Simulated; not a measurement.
# Ti4La6Ga6, a composed functional: a self-consistent calculation at fixed positions

Program: an electronic-structure code (development build), plane waves with its own PAW datasets. The cell is a known structure type with other elements put in, then strained and with its atoms displaced. It was generated, and needn't be a real material.

## Input

Lengths are in Å, energies in eV and positions fractional. Keys for the starting density, mixing and convergence are left out.

```yaml
crystal:
  lattice:
    - [8.755104, -0.15975, 0.177328]
    - [-4.515899, 7.56292, -0.151831]
    - [0.123332, -0.050729, 6.189053]
  atoms:
    - { symbol: Ti, position: [0.319717, 0.684508, 0.994918] }
    - { symbol: Ti, position: [0.673847, 0.326799, 0.530048] }
    - { symbol: Ti, position: [0.657148, 0.331947, 0.005164] }
    - { symbol: Ti, position: [0.305712, 0.672988, 0.477869] }
    - { symbol: La, position: [0.180727, 0.945585, 0.229214] }
    - { symbol: La, position: [0.205263, 0.220036, 0.716788] }
    - { symbol: La, position: [0.037338, 0.283091, 0.243885] }
    - { symbol: La, position: [0.730492, 0.967508, 0.774613] }
    - { symbol: La, position: [0.705854, 0.747006, 0.251874] }
    - { symbol: La, position: [0.956135, 0.740442, 0.765875] }
    - { symbol: Ga, position: [0.562183, 0.997291, 0.223609] }
    - { symbol: Ga, position: [0.603653, 0.599351, 0.759808] }
    - { symbol: Ga, position: [0.998146, 0.603113, 0.214205] }
    - { symbol: Ga, position: [0.373966, 0.041314, 0.768433] }
    - { symbol: Ga, position: [0.372565, 0.43172, 0.256321] }
    - { symbol: Ga, position: [0.973199, 0.381133, 0.75916] }
kpoints:
  mp_grid: { grid: [3, 3, 3], shift: [0.5, 0.5, 0.0] }
magnetization:
  spin_polarized: false
scf:
  occupations: { method: cold, width: 0.1617 }
  lower_state_search: "off"
hamiltonian:
  pseudopotentials: { kind: paw }
  xc: { exchange: r2scan, correlation: pbesol }
basis:
  ecutwfc: 500
```

## Result

- Free energy: -70452.4661 eV per cell, -4403.2791 eV per atom (its zero depends on the PAW datasets)
- Energy extrapolated to zero smearing: -70452.4647 eV per cell
- Valence electrons: 192
- k-points at the start of the run: 14
- Spin: not polarised

Electrons near each atom are the smooth valence density's integral over a sphere (radii in Å: Ti 1.40, La 1.40, Ga 1.40). The spheres may overlap, only waves up to 11 Å⁻¹ are summed, and the values aren't ionic charges.

| Atom | Electrons |
|---|---|
| Ti 1 | 10.55 |
| Ti 2 | 10.46 |
| Ti 3 | 10.47 |
| Ti 4 | 10.51 |
| La 5 | 8.38 |
| La 6 | 8.31 |
| La 7 | 8.37 |
| La 8 | 8.29 |
| La 9 | 8.28 |
| La 10 | 8.38 |
| Ga 11 | 12.06 |
| Ga 12 | 12.19 |
| Ga 13 | 12.27 |
| Ga 14 | 12.12 |
| Ga 15 | 12.27 |
| Ga 16 | 12.09 |

Long-wave Fourier components of the smooth valence density, as its integral over the cell times exp(-iG·r), in electrons:

| h k l | d, Å | Re | Im |
|---|---|---|---|
| 1 -1 0 | 7.672 | -17.6 | -1.42 |
| 0 1 0 | 7.479 | -18.9 | 4.02 |
| 1 0 0 | 7.433 | -12.8 | -3.39 |
| 0 0 1 | 6.185 | 8.96 | 0.66 |
| 1 -1 1 | 4.919 | 4.08 | 2.92 |
| 1 0 1 | 4.816 | -10.9 | 3.27 |
| 0 1 -1 | 4.803 | -6.77 | 0.31 |
| 0 1 1 | 4.730 | 11.4 | 7.87 |
| 1 -1 -1 | 4.717 | -13.4 | -8.51 |
| 1 0 -1 | 4.695 | 9.47 | 1.22 |
| 1 -2 0 | 4.401 | -1.49 | -9.46 |
| 2 -1 0 | 4.373 | 0.87 | -0.51 |
| 1 1 0 | 4.265 | -5.74 | -5.35 |
| 2 -2 0 | 3.836 | 4.93 | 7.94 |

This state isn't known to be the ground state.
